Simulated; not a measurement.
# C6Si2Tl6, r2SCAN: a self-consistent calculation at fixed positions

Program: an electronic-structure code (development build), plane waves with its own PAW datasets. The cell is a known structure type with other elements put in, at an estimated volume. It was generated, and needn't be a real material.

## Input

Lengths are in Å, energies in eV and positions fractional. Keys for the starting density, mixing and convergence are left out.

```yaml
crystal:
  lattice:
    - [9.342031, 0.0, 0.0]
    - [-4.671016, 8.090441, 0.0]
    - [0.0, 0.0, 3.802282]
  atoms:
    - { symbol: C, position: [0.5695, 0.1593, 0.25] }
    - { symbol: C, position: [0.4102, 0.5695, 0.75] }
    - { symbol: C, position: [0.8407, 0.4102, 0.25] }
    - { symbol: C, position: [0.4305, 0.8407, 0.75] }
    - { symbol: C, position: [0.5898, 0.4305, 0.25] }
    - { symbol: C, position: [0.1593, 0.5898, 0.75] }
    - { symbol: Si, position: [0.6667, 0.3333, 0.25] }
    - { symbol: Si, position: [0.3334, 0.6667, 0.75] }
    - { symbol: Tl, position: [0.2963, 0.3551, 0.25] }
    - { symbol: Tl, position: [0.9412, 0.2963, 0.75] }
    - { symbol: Tl, position: [0.6449, 0.9412, 0.25] }
    - { symbol: Tl, position: [0.7037, 0.6449, 0.75] }
    - { symbol: Tl, position: [0.0588, 0.7037, 0.25] }
    - { symbol: Tl, position: [0.3551, 0.0588, 0.75] }
kpoints:
  mp_grid: { grid: [3, 3, 5], shift: [0.0, 0.0, 0.0] }
magnetization:
  spin_polarized: false
scf:
  occupations: { method: fermi_dirac, width: 0.0461 }
  lower_state_search: "off"
hamiltonian:
  pseudopotentials: { kind: paw }
  xc: r2scan
basis:
  ecutwfc: 500
```

## Result

- Free energy: -71497.9057 eV per cell, -5106.9933 eV per atom (its zero depends on the PAW datasets)
- Energy extrapolated to zero smearing: -71497.8601 eV per cell
- Valence electrons: 110
- k-points at the start of the run: 15
- Spin: not polarised

Electrons near each atom are the smooth valence density's integral over a sphere (radii in Å: C 1.06, Si 1.40, Tl 1.40). The spheres may overlap, only waves up to 11 Å⁻¹ are summed, and the values aren't ionic charges.

| Atom | Electrons |
|---|---|
| C 1 | 4.02 |
| C 2 | 4.02 |
| C 3 | 4.01 |
| C 4 | 4.02 |
| C 5 | 4.01 |
| C 6 | 4.01 |
| Si 7 | 7.43 |
| Si 8 | 7.43 |
| Tl 9 | 11.21 |
| Tl 10 | 11.21 |
| Tl 11 | 11.21 |
| Tl 12 | 11.21 |
| Tl 13 | 11.21 |
| Tl 14 | 11.21 |

Long-wave Fourier components of the smooth valence density, as its integral over the cell times exp(-iG·r), in electrons:

| h k l | d, Å | Re | Im |
|---|---|---|---|
| 0 1 0 | 8.090 | -11.7 | 0.00 |
| 1 -1 0 | 8.090 | -11.7 | 0.00 |
| 1 0 0 | 8.090 | -11.7 | 0.00 |
| 1 -2 0 | 4.671 | -16.0 | 0.00 |
| 1 1 0 | 4.671 | -16.0 | 0.00 |
| 2 -1 0 | 4.671 | -16.0 | 0.00 |
| 0 2 0 | 4.045 | -4.08 | 0.00 |
| 2 -2 0 | 4.045 | -4.08 | 0.00 |
| 2 0 0 | 4.045 | -4.08 | 0.00 |
| 0 1 1 | 3.441 | -4.41 | 0.00 |
| 0 1 -1 | 3.441 | 4.41 | 0.00 |
| 1 -1 1 | 3.441 | -4.41 | 0.00 |
| 1 -1 -1 | 3.441 | 4.41 | 0.00 |
| 1 0 1 | 3.441 | 4.41 | 0.00 |

This state isn't known to be the ground state.
